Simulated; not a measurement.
# Si2Eu2H2F2, PBE: a self-consistent calculation at fixed positions

Program: an electronic-structure code (development build), plane waves with its own PAW datasets. The cell is a known structure type with other elements put in, then strained and with its atoms displaced. It was generated, and needn't be a real material.

## Input

Lengths are in Å, energies in eV and positions fractional. Keys for the starting density, mixing and convergence are left out.

```yaml
crystal:
  lattice:
    - [3.995754, -0.018034, 0.006941]
    - [-0.018034, 3.95771, 0.016274]
    - [0.015188, 0.03561, 8.760068]
  atoms:
    - { symbol: Si, position: [0.023624, 0.487752, 0.329215] }
    - { symbol: Si, position: [0.48198, 0.96903, 0.670708] }
    - { symbol: Eu, position: [0.518657, 0.012669, 0.114081], spin: 7.0 }
    - { symbol: Eu, position: [0.015547, 0.549156, 0.857435], spin: -7.0 }
    - { symbol: H, position: [0.018142, 0.963951, 0.494183] }
    - { symbol: H, position: [0.537262, 0.567016, 0.498578] }
    - { symbol: F, position: [0.48494, 0.470677, 0.023038] }
    - { symbol: F, position: [0.998702, 0.005606, 0.016112] }
kpoints:
  mp_grid: { grid: [5, 5, 2], shift: [0.0, 0.0, 0.0] }
magnetization:
  spin_polarized: true
scf:
  occupations: { method: fermi_dirac, width: 0.0524 }
hamiltonian:
  pseudopotentials: { kind: paw }
  xc: pbe
basis:
  ecutwfc: 420
```

## Result

- Free energy: -20452.2477 eV per cell, -2556.5310 eV per atom (its zero depends on the PAW datasets)
- Energy extrapolated to zero smearing: -20452.2175 eV per cell
- Valence electrons: 58
- k-points at the start of the run: 26
- Spin: collinear
- Total spin moment of the cell: about -0.9 μB

Electrons near each atom are the smooth valence density's integral over a sphere (radii in Å: Si 1.40, Eu 1.40, H 0.66, F 0.96). The spheres may overlap, only waves up to 11 Å⁻¹ are summed, and the values aren't ionic charges. The spin moments are the program's own, from other spheres that don't overlap.

| Atom | Electrons | Spin moment, μB |
|---|---|---|
| Si 1 | 2.75 | -0.13 |
| Si 2 | 2.85 | -0.08 |
| Eu 3 | 15.21 | 6.14 |
| Eu 4 | 14.88 | -6.49 |
| H 5 | 0.47 | 0.01 |
| H 6 | 0.48 | 0.01 |
| F 7 | 6.84 | -0.01 |
| F 8 | 6.82 | -0.01 |

Long-wave Fourier components of the smooth valence density, as its integral over the cell times exp(-iG·r), in electrons:

| h k l | d, Å | Re | Im |
|---|---|---|---|
| 0 0 1 | 8.760 | 29.7 | 0.24 |
| 0 0 2 | 4.380 | 10.2 | -3.14 |
| 1 0 0 | 3.996 | -0.04 | -0.71 |
| 0 1 0 | 3.958 | 0.73 | 2.10 |
| 1 0 1 | 3.640 | 0.21 | 13.4 |
| 1 0 -1 | 3.631 | -3.02 | -13.6 |
| 0 1 1 | 3.618 | -1.97 | -13.0 |
| 0 1 -1 | 3.595 | 5.68 | 12.3 |
| 1 0 2 | 2.957 | -1.31 | 21.0 |
| 0 1 2 | 2.948 | -0.20 | -21.0 |
| 1 0 -2 | 2.947 | -5.15 | -20.6 |
| 0 1 -2 | 2.925 | 7.25 | 17.7 |
| 0 0 3 | 2.920 | -3.27 | -7.78 |
| 1 -1 0 | 2.825 | -8.07 | -1.65 |

This state isn't known to be the ground state.
